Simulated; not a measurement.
# Ni4Ti2Ga2, r2SCAN: a self-consistent calculation at fixed positions

Program: an electronic-structure code (development build), plane waves with its own PAW datasets. The cell is strained, with displaced atoms. It was generated, and needn't be a real material.

## Input

Lengths are in Å, energies in eV and positions fractional. Keys for the starting density, mixing and convergence are left out.

```yaml
crystal:
  lattice:
    - [-2.741615, 5.840095, 2.824387]
    - [2.914608, 0.017613, 2.962154]
    - [2.935697, 3.018826, -0.003475]
  atoms:
    - { symbol: Ni, position: [0.139863, 0.352805, 0.236441] }
    - { symbol: Ni, position: [0.635101, 0.972352, 0.20177] }
    - { symbol: Ni, position: [0.392546, 0.081894, 0.776463] }
    - { symbol: Ni, position: [0.884494, 0.613039, 0.694729] }
    - { symbol: Ti, position: [0.250648, 0.712837, 0.583839] }
    - { symbol: Ti, position: [0.794705, 0.265923, 0.471482] }
    - { symbol: Ga, position: [0.982856, 0.926789, 0.018347] }
    - { symbol: Ga, position: [0.442711, 0.508766, 0.976561] }
kpoints:
  mp_grid: { grid: [3, 5, 5], shift: [0.0, 0.5, 0.5] }
magnetization:
  spin_polarized: false
scf:
  occupations: { method: fermi_dirac }
  lower_state_search: "off"
hamiltonian:
  pseudopotentials: { kind: paw }
  xc: r2scan
basis:
  ecutwfc: 500
```

## Result

- Free energy: -35971.4291 eV per cell, -4496.4286 eV per atom (its zero depends on the PAW datasets)
- Energy extrapolated to zero smearing: -35971.3494 eV per cell
- Valence electrons: 122
- k-points at the start of the run: 38
- Spin: not polarised

Electrons near each atom are the smooth valence density's integral over a sphere (radii in Å: Ni 1.38, Ti 1.40, Ga 1.40). The spheres may overlap, only waves up to 11 Å⁻¹ are summed, and the values aren't ionic charges.

| Atom | Electrons |
|---|---|
| Ni 1 | 18.47 |
| Ni 2 | 17.88 |
| Ni 3 | 18.02 |
| Ni 4 | 18.05 |
| Ti 5 | 11.36 |
| Ti 6 | 11.28 |
| Ga 7 | 12.61 |
| Ga 8 | 13.00 |

Long-wave Fourier components of the smooth valence density, as the integral over the cell of the density times exp(-iG·r), in electrons:

| h k l | d, Å | Re | Im |
|---|---|---|---|
| 1 0 0 | 6.566 | 2.65 | -3.00 |
| 1 0 1 | 3.615 | -3.99 | -9.66 |
| 0 1 0 | 3.565 | 3.52 | -2.04 |
| 0 1 1 | 3.537 | -5.27 | -4.79 |
| 0 0 1 | 3.420 | 7.54 | 2.60 |
| 1 1 1 | 3.416 | 10.5 | 12.4 |
| 1 -1 0 | 3.388 | -9.17 | 2.57 |
| 2 0 0 | 3.283 | 2.47 | 12.5 |
| 2 0 1 | 2.963 | -25.0 | 2.45 |
| 1 1 0 | 2.928 | -21.1 | 12.0 |
| 1 -1 -1 | 2.880 | -20.1 | 9.90 |
| 2 1 1 | 2.694 | 0.39 | 8.04 |
| 1 0 -1 | 2.664 | -12.3 | -1.39 |
| 2 -1 0 | 2.654 | 12.0 | -12.5 |

This state isn't known to be the ground state. Spin polarisation was switched off, and a magnetic state may lie much lower.
